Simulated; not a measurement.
# Th2Br8, PBE: a self-consistent calculation at fixed positions

Program: an electronic-structure code (development build), plane waves with its own PAW datasets. The cell matches entry 4031208 of the Crystallography Open Database, at 0.972 times its volume per atom.

## Input

Lengths are in Å, energies in eV and positions fractional. Keys for the starting density, mixing and convergence are left out.

```yaml
crystal:
  lattice:
    - [-4.423773, 4.423773, 3.944295]
    - [4.423773, -4.423773, 3.944295]
    - [4.423773, 4.423773, -3.944295]
  atoms:
    - { symbol: Th, position: [0.125, 0.875, 0.25] }
    - { symbol: Th, position: [0.875, 0.125, 0.75] }
    - { symbol: Br, position: [0.357, 0.796, 0.561] }
    - { symbol: Br, position: [0.796, 0.735, 0.439] }
    - { symbol: Br, position: [0.735, 0.796, 0.939] }
    - { symbol: Br, position: [0.796, 0.357, 0.061] }
    - { symbol: Br, position: [0.643, 0.204, 0.439] }
    - { symbol: Br, position: [0.204, 0.643, 0.939] }
    - { symbol: Br, position: [0.265, 0.204, 0.061] }
    - { symbol: Br, position: [0.204, 0.265, 0.561] }
kpoints:
  mp_grid: { grid: [3, 3, 3], shift: [0.5, 0.5, 0.5] }
magnetization:
  spin_polarized: false
scf:
  occupations: { method: fermi_dirac, width: 0.0114 }
  lower_state_search: "off"
hamiltonian:
  pseudopotentials: { kind: paw }
  xc: pbe
basis:
  ecutwfc: 420
```

## Result

- Free energy: -48749.8977 eV per cell, -4874.9898 eV per atom (its zero depends on the PAW datasets)
- Energy extrapolated to zero smearing: -48749.8977 eV per cell
- Valence electrons: 80
- k-points at the start of the run: 6
- Spin: not polarised

Electrons near each atom are the smooth valence density's integral over a sphere (radii in Å: Th 1.40, Br 1.40). The spheres may overlap, only waves up to 11 Å⁻¹ are summed, and the values aren't ionic charges.

| Atom | Electrons |
|---|---|
| Th 1 | 8.49 |
| Th 2 | 8.49 |
| Br 3 | 6.14 |
| Br 4 | 6.14 |
| Br 5 | 6.14 |
| Br 6 | 6.14 |
| Br 7 | 6.14 |
| Br 8 | 6.14 |
| Br 9 | 6.14 |
| Br 10 | 6.14 |

Long-wave Fourier components of the smooth valence density, as its integral over the cell times exp(-iG·r), in electrons:

| h k l | d, Å | Re | Im |
|---|---|---|---|
| 0 1 0 | 5.888 | 10.3 | 0.00 |
| 0 1 -1 | 5.888 | -10.3 | 0.00 |
| 1 0 0 | 5.888 | 10.3 | 0.00 |
| 1 0 -1 | 5.888 | 10.3 | 0.00 |
| 1 -1 1 | 4.424 | -18.3 | 0.00 |
| 1 -1 -1 | 4.424 | 18.3 | 0.00 |
| 0 1 1 | 3.537 | -1.25 | 0.00 |
| 0 1 -2 | 3.537 | 1.25 | 0.00 |
| 1 0 1 | 3.537 | 1.25 | 0.00 |
| 1 0 -2 | 3.537 | 1.25 | 0.00 |
| 1 -2 0 | 3.537 | 1.25 | 0.00 |
| 1 -2 1 | 3.537 | 1.25 | 0.00 |
| 2 -1 0 | 3.537 | 1.25 | 0.00 |
| 2 -1 -1 | 3.537 | -1.25 | 0.00 |

This state isn't known to be the ground state.
